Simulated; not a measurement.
# GeCl, HSE06: a self-consistent calculation at fixed positions

Program: an electronic-structure code (development build), plane waves with its own PAW datasets. The cell is a known structure type with other elements put in, at an estimated volume. It was generated, and needn't be a real material.

## Input

Lengths are in Å, energies in eV and positions fractional. Keys for the starting density, mixing and convergence are left out.

```yaml
crystal:
  lattice:
    - [0.0, 3.792919, 0.0]
    - [3.792919, 0.0, 0.0]
    - [1.896459, 1.896459, -2.986495]
  atoms:
    - { symbol: Ge, position: [0.427, 0.427, 0.146] }
    - { symbol: Cl, position: [0.0, 0.0, 0.0] }
kpoints:
  mp_grid: { grid: [3, 3, 4], shift: [0, 0, 0] }
magnetization:
  spin_polarized: false
scf:
  occupations: { method: fermi_dirac }
hamiltonian:
  pseudopotentials: { kind: paw }
  xc: hse06
basis:
  ecutwfc: 420
```

## Result

The hybrid ran on the mesh above. Its free energy and density were then corrected to a 6×6×6 mesh, by adding the change that a PBE run showed between the two meshes.

- Free energy: -5374.9221 eV per cell, -2687.4611 eV per atom (its zero depends on the PAW datasets)
- Valence electrons: 21
- k-points at the start of the run: 14
- Spin: not polarised

Electrons near each atom are the smooth valence density's integral over a sphere (radii in Å: Ge 1.40, Cl 1.28). The spheres may overlap, only waves up to 11 Å⁻¹ are summed, and the values aren't ionic charges.

| Atom | Electrons |
|---|---|
| Ge 1 | 12.45 |
| Cl 2 | 6.23 |

Long-wave Fourier components of the smooth valence density, as its integral over the cell times exp(-iG·r), in electrons:

| h k l | d, Å | Re | Im |
|---|---|---|---|
| 0 1 0 | 3.202 | -5.12 | -4.36 |
| 0 1 1 | 3.202 | -5.12 | 4.36 |
| 1 0 0 | 3.202 | -5.12 | -4.36 |
| 1 0 1 | 3.202 | -5.12 | 4.36 |
| 0 0 1 | 2.986 | 9.25 | -7.53 |
| 1 -1 0 | 2.682 | 11.9 | 0.00 |
| 1 1 1 | 2.682 | 11.9 | 0.00 |
| 1 -1 1 | 1.996 | 5.83 | -5.79 |
| 1 -1 -1 | 1.996 | 5.83 | 5.79 |
| 1 1 0 | 1.996 | 5.83 | 5.80 |
| 1 1 2 | 1.996 | 5.82 | -5.79 |
| 0 2 1 | 1.897 | 8.15 | 0.00 |
| 2 0 1 | 1.897 | 8.15 | 0.00 |
| 0 1 2 | 1.763 | -0.48 | 6.45 |

This state isn't known to be the ground state.
